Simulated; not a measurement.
# Se8Ni4S, a composed functional: a self-consistent calculation at fixed positions

Program: an electronic-structure code (development build), plane waves with its own PAW datasets. The cell is a crystal's, with a point defect. It was generated, and needn't be a real material.

## Input

Lengths are in Å, energies in eV and positions fractional. Keys for the starting density, mixing and convergence are left out.

```yaml
crystal:
  lattice:
    - [5.836933, -0.017917, -0.078716]
    - [-0.017917, 5.843369, -0.05092]
    - [-0.078716, -0.05092, 5.757397]
  atoms:
    - { symbol: Se, position: [0.598666, 0.600149, 0.629433] }
    - { symbol: Se, position: [0.384683, 0.392114, 0.12615] }
    - { symbol: Se, position: [0.883003, 0.618005, 0.11726] }
    - { symbol: Se, position: [0.112329, 0.383695, 0.625956] }
    - { symbol: Se, position: [0.376948, 0.637282, 0.37958] }
    - { symbol: Se, position: [0.602304, 0.348435, 0.875082] }
    - { symbol: Se, position: [0.123495, 0.65273, 0.866122] }
    - { symbol: Se, position: [0.879834, 0.351433, 0.396139] }
    - { symbol: Ni, position: [0.026493, 0.240444, 0.995113] }
    - { symbol: Ni, position: [0.000142, 0.740024, 0.489783] }
    - { symbol: Ni, position: [0.516482, 0.250197, 0.511837] }
    - { symbol: Ni, position: [0.508435, 0.728805, 0.019268] }
    - { symbol: S, position: [0.701182, 0.025082, 0.199119] }
kpoints:
  mp_grid: { grid: [3, 3, 3], shift: [0.0, 0.0, 0.0] }
magnetization:
  spin_polarized: false
scf:
  occupations: { method: tetrahedron }
  lower_state_search: "off"
hamiltonian:
  pseudopotentials: { kind: paw }
  xc: { exchange: rpbe, correlation: pbe }
basis:
  ecutwfc: 420
```

## Result

- Free energy: -68054.9525 eV per cell, -5234.9963 eV per atom (its zero depends on the PAW datasets)
- Valence electrons: 206
- k-points at the start of the run: 14
- Spin: not polarised

Electrons near each atom are the smooth valence density's integral over a sphere (radii in Å: Se 1.40, Ni 1.38, S 1.32). The spheres may overlap, only waves up to 11 Å⁻¹ are summed, and the values aren't ionic charges.

| Atom | Electrons |
|---|---|
| Se 1 | 16.57 |
| Se 2 | 16.55 |
| Se 3 | 15.98 |
| Se 4 | 16.60 |
| Se 5 | 16.52 |
| Se 6 | 16.41 |
| Se 7 | 16.12 |
| Se 8 | 16.42 |
| Ni 9 | 17.81 |
| Ni 10 | 18.00 |
| Ni 11 | 18.27 |
| Ni 12 | 18.42 |
| S 13 | 5.49 |

Long-wave Fourier components of the smooth valence density, as its integral over the cell times exp(-iG·r), in electrons:

| h k l | d, Å | Re | Im |
|---|---|---|---|
| 0 1 0 | 5.843 | -74.9 | -1.90 |
| 1 0 0 | 5.835 | -3.47 | 1.97 |
| 0 0 1 | 5.755 | 0.11 | -2.86 |
| 1 0 -1 | 4.154 | -6.09 | -3.37 |
| 1 -1 0 | 4.142 | -1.69 | 3.51 |
| 0 1 -1 | 4.137 | -1.70 | 6.40 |
| 1 1 0 | 4.115 | 8.76 | 6.74 |
| 0 1 1 | 4.064 | 7.42 | -2.60 |
| 1 0 1 | 4.043 | 2.34 | -0.75 |
| 1 1 -1 | 3.399 | -2.35 | -22.0 |
| 1 -1 -1 | 3.373 | 2.63 | 21.8 |
| 1 -1 1 | 3.351 | 17.4 | 21.0 |
| 1 1 1 | 3.299 | -4.03 | -18.5 |
| 0 2 0 | 2.921 | -55.0 | -7.57 |

This state isn't known to be the ground state.
